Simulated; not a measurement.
# Pd4Pb2La3S, PBE: a self-consistent calculation at fixed positions

Program: an electronic-structure code (development build), plane waves with its own PAW datasets. The cell is a crystal's, with a point defect. It was generated, and needn't be a real material.

## Input

Lengths are in Å, energies in eV and positions fractional. Keys for the starting density, mixing and convergence are left out.

```yaml
crystal:
  lattice:
    - [8.129681, -0.029338, 0.07252]
    - [-0.029338, 7.980841, 0.018048]
    - [0.035878, 0.008929, 3.872619]
  atoms:
    - { symbol: Pd, position: [0.381642, 0.861334, 0.993407] }
    - { symbol: Pd, position: [0.134123, 0.368965, 0.99619] }
    - { symbol: Pd, position: [0.618634, 0.112859, 0.029368] }
    - { symbol: Pd, position: [0.883584, 0.605032, 0.007913] }
    - { symbol: Pb, position: [0.987064, 0.000851, 0.005376] }
    - { symbol: Pb, position: [0.508238, 0.505839, 0.989831] }
    - { symbol: La, position: [0.196206, 0.675973, 0.541008] }
    - { symbol: La, position: [0.32338, 0.202373, 0.506136] }
    - { symbol: La, position: [0.814284, 0.319296, 0.474173] }
    - { symbol: S, position: [0.67097, 0.83452, 0.49658] }
kpoints:
  mp_grid: { grid: [3, 3, 5], shift: [0.0, 0.5, 0.5] }
magnetization:
  spin_polarized: false
scf:
  occupations: { method: fermi_dirac, width: 0.0222 }
  lower_state_search: "off"
hamiltonian:
  pseudopotentials: { kind: paw }
  xc: pbe
basis:
  ecutwfc: 420
```

## Result

- Free energy: -71361.7451 eV per cell, -7136.1745 eV per atom (its zero depends on the PAW datasets)
- Energy extrapolated to zero smearing: -71361.7399 eV per cell
- Valence electrons: 139
- k-points at the start of the run: 23
- Spin: not polarised

Electrons near each atom are the smooth valence density's integral over a sphere (radii in Å: Pd 1.40, Pb 1.40, La 1.40, S 1.32). The spheres may overlap, only waves up to 11 Å⁻¹ are summed, and the values aren't ionic charges.

| Atom | Electrons |
|---|---|
| Pd 1 | 17.22 |
| Pd 2 | 17.37 |
| Pd 3 | 17.20 |
| Pd 4 | 17.16 |
| Pb 5 | 11.98 |
| Pb 6 | 12.04 |
| La 7 | 8.26 |
| La 8 | 8.27 |
| La 9 | 8.24 |
| S 10 | 4.98 |

Long-wave Fourier components of the smooth valence density, as its integral over the cell times exp(-iG·r), in electrons:

| h k l | d, Å | Re | Im |
|---|---|---|---|
| 1 0 0 | 8.129 | -1.03 | -3.44 |
| 0 1 0 | 7.981 | -3.74 | -4.04 |
| 1 -1 0 | 5.716 | -17.6 | 2.95 |
| 1 1 0 | 5.674 | -11.7 | 0.20 |
| 2 0 0 | 4.064 | 6.66 | 2.73 |
| 0 2 0 | 3.990 | 7.06 | -0.62 |
| 0 0 1 | 3.872 | 53.0 | -1.35 |
| 2 -1 0 | 3.632 | 26.3 | -4.43 |
| 2 1 0 | 3.611 | -20.8 | 2.37 |
| 1 -2 0 | 3.592 | -20.7 | 9.38 |
| 1 2 0 | 3.572 | 25.7 | 9.07 |
| 1 0 1 | 3.521 | 4.55 | 1.83 |
| 0 1 1 | 3.490 | -3.00 | 0.12 |
| 0 1 -1 | 3.477 | 3.03 | 4.52 |

This state isn't known to be the ground state.
